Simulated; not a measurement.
# Mn2Fe4O8, r2SCAN: a self-consistent calculation at fixed positions

Program: an electronic-structure code (development build), plane waves with its own PAW datasets. The cell is a known structure type with other elements put in, at an estimated volume. It was generated, and needn't be a real material.

## Input

Lengths are in Å, energies in eV and positions fractional. Keys for the starting density, mixing and convergence are left out.

```yaml
crystal:
  lattice:
    - [0.0, 4.07064453, 4.07064453]
    - [4.07064453, 0.0, 4.07064453]
    - [4.07064453, 4.07064453, 0.0]
  atoms:
    - { symbol: Mn, position: [0.0, 0.0, 0.0] }
    - { symbol: Mn, position: [0.25, 0.25, 0.25] }
    - { symbol: Fe, position: [0.625, 0.625, 0.625] }
    - { symbol: Fe, position: [0.125, 0.625, 0.625] }
    - { symbol: Fe, position: [0.625, 0.625, 0.125] }
    - { symbol: Fe, position: [0.625, 0.125, 0.625] }
    - { symbol: O, position: [0.3899, 0.3899, 0.3899] }
    - { symbol: O, position: [0.4197, 0.8601, 0.8601] }
    - { symbol: O, position: [0.3899, 0.3899, 0.8303] }
    - { symbol: O, position: [0.8601, 0.4197, 0.8601] }
    - { symbol: O, position: [0.8303, 0.3899, 0.3899] }
    - { symbol: O, position: [0.8601, 0.8601, 0.8601] }
    - { symbol: O, position: [0.3899, 0.8303, 0.3899] }
    - { symbol: O, position: [0.8601, 0.8601, 0.4197] }
kpoints:
  mp_grid: { grid: [4, 4, 4], shift: [0.0, 0.0, 0.0] }
magnetization:
  spin_polarized: false
scf:
  occupations: { method: fermi_dirac }
  lower_state_search: "off"
hamiltonian:
  pseudopotentials: { kind: paw }
  xc: r2scan
basis:
  ecutwfc: 500
```

## Result

- Free energy: -30294.7166 eV per cell, -2163.9083 eV per atom (its zero depends on the PAW datasets)
- Energy extrapolated to zero smearing: -30294.4592 eV per cell
- Valence electrons: 142
- k-points at the start of the run: 8
- Spin: not polarised

Electrons near each atom are the smooth valence density's integral over a sphere (radii in Å: Mn 1.40, Fe 1.40, O 0.95). The spheres may overlap, only waves up to 11 Å⁻¹ are summed, and the values aren't ionic charges.

| Atom | Electrons |
|---|---|
| Mn 1 | 14.76 |
| Mn 2 | 14.76 |
| Fe 3 | 16.94 |
| Fe 4 | 16.94 |
| Fe 5 | 16.94 |
| Fe 6 | 16.94 |
| O 7 | 5.79 |
| O 8 | 5.79 |
| O 9 | 5.79 |
| O 10 | 5.79 |
| O 11 | 5.79 |
| O 12 | 5.79 |
| O 13 | 5.79 |
| O 14 | 5.79 |

Long-wave Fourier components of the smooth valence density, as its integral over the cell times exp(-iG·r), in electrons:

| h k l | d, Å | Re | Im |
|---|---|---|---|
| 0 0 1 | 4.700 | -11.0 | 11.0 |
| 0 1 0 | 4.700 | -11.0 | 11.0 |
| 1 0 0 | 4.700 | -11.0 | 11.0 |
| 1 1 1 | 4.700 | -11.0 | -11.0 |
| 1 2 1 | 2.878 | 21.3 | 0.00 |
| 2 1 1 | 2.878 | 21.3 | 0.00 |
| 0 1 -1 | 2.878 | 21.3 | 0.00 |
| 1 0 -1 | 2.878 | 21.3 | 0.00 |
| 1 1 2 | 2.878 | 21.3 | 0.00 |
| 1 -1 0 | 2.878 | 21.3 | 0.00 |
| 0 1 2 | 2.455 | 22.3 | 22.3 |
| 0 2 1 | 2.455 | 22.3 | 22.3 |
| 1 0 2 | 2.455 | 22.3 | 22.3 |
| 1 1 -1 | 2.455 | 22.3 | -22.3 |

This state isn't known to be the ground state.
